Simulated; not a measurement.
# Dy4Ge4Al2, r2SCAN: a self-consistent calculation at fixed positions

Program: an electronic-structure code (development build), plane waves with its own PAW datasets. The cell is strained, with displaced atoms. It was generated, and needn't be a real material.

## Input

Lengths are in Å, energies in eV and positions fractional. Keys for the starting density, mixing and convergence are left out.

```yaml
crystal:
  lattice:
    - [6.682925, 0.137142, -0.028234]
    - [0.137142, 6.933676, -0.151354]
    - [-0.01726, -0.092529, 4.144917]
  atoms:
    - { symbol: Dy, position: [0.165345, 0.665553, 0.530191] }
    - { symbol: Dy, position: [0.32367, 0.183642, 0.495891] }
    - { symbol: Dy, position: [0.82767, 0.294383, 0.534059] }
    - { symbol: Dy, position: [0.716966, 0.79796, 0.425469] }
    - { symbol: Ge, position: [0.60094, 0.112377, 0.006294] }
    - { symbol: Ge, position: [0.879128, 0.614449, 0.973154] }
    - { symbol: Ge, position: [0.381273, 0.887073, 0.974839] }
    - { symbol: Ge, position: [0.124717, 0.330902, 0.999899] }
    - { symbol: Al, position: [0.993658, 0.987997, 0.972661] }
    - { symbol: Al, position: [0.515485, 0.494418, 0.989397] }
kpoints:
  mp_grid: { grid: [3, 3, 4], shift: [0.0, 0.0, 0.0] }
magnetization:
  spin_polarized: false
scf:
  occupations: { method: cold, width: 0.1354 }
hamiltonian:
  pseudopotentials: { kind: paw }
  xc: r2scan
basis:
  ecutwfc: 500
```

## Result

- Free energy: -60750.4474 eV per cell, -6075.0447 eV per atom (its zero depends on the PAW datasets)
- Energy extrapolated to zero smearing: -60750.3887 eV per cell
- Valence electrons: 142
- k-points at the start of the run: 19
- Spin: not polarised

Electrons near each atom are the smooth valence density's integral over a sphere (radii in Å: Dy 1.40, Ge 1.40, Al 1.40). The spheres may overlap, only waves up to 11 Å⁻¹ are summed, and the values aren't ionic charges.

| Atom | Electrons |
|---|---|
| Dy 1 | 18.00 |
| Dy 2 | 18.12 |
| Dy 3 | 17.97 |
| Dy 4 | 18.08 |
| Ge 5 | 13.47 |
| Ge 6 | 13.50 |
| Ge 7 | 13.40 |
| Ge 8 | 13.40 |
| Al 9 | 2.19 |
| Al 10 | 2.04 |

Long-wave Fourier components of the smooth valence density, as the integral over the cell of the density times exp(-iG·r), in electrons:

| h k l | d, Å | Re | Im |
|---|---|---|---|
| 0 1 0 | 6.924 | 2.20 | -3.73 |
| 1 0 0 | 6.679 | 4.44 | 0.86 |
| 1 1 0 | 4.906 | -37.3 | 1.29 |
| 1 -1 0 | 4.714 | -25.9 | -3.21 |
| 0 0 1 | 4.142 | -11.4 | 2.42 |
| 0 1 -1 | 3.625 | 0.52 | 4.36 |
| 1 0 -1 | 3.531 | -11.5 | -5.66 |
| 1 0 1 | 3.509 | -0.01 | 3.80 |
| 0 1 1 | 3.488 | 8.06 | -4.69 |
| 0 2 0 | 3.462 | -38.5 | -8.49 |
| 2 0 0 | 3.339 | -28.8 | 5.14 |
| 1 1 -1 | 3.223 | -14.9 | -15.3 |
| 1 -1 1 | 3.151 | -6.26 | -11.4 |
| 1 2 0 | 3.125 | -13.6 | -2.45 |

This state isn't known to be the ground state. Spin polarisation was switched off, and a magnetic state may lie much lower.
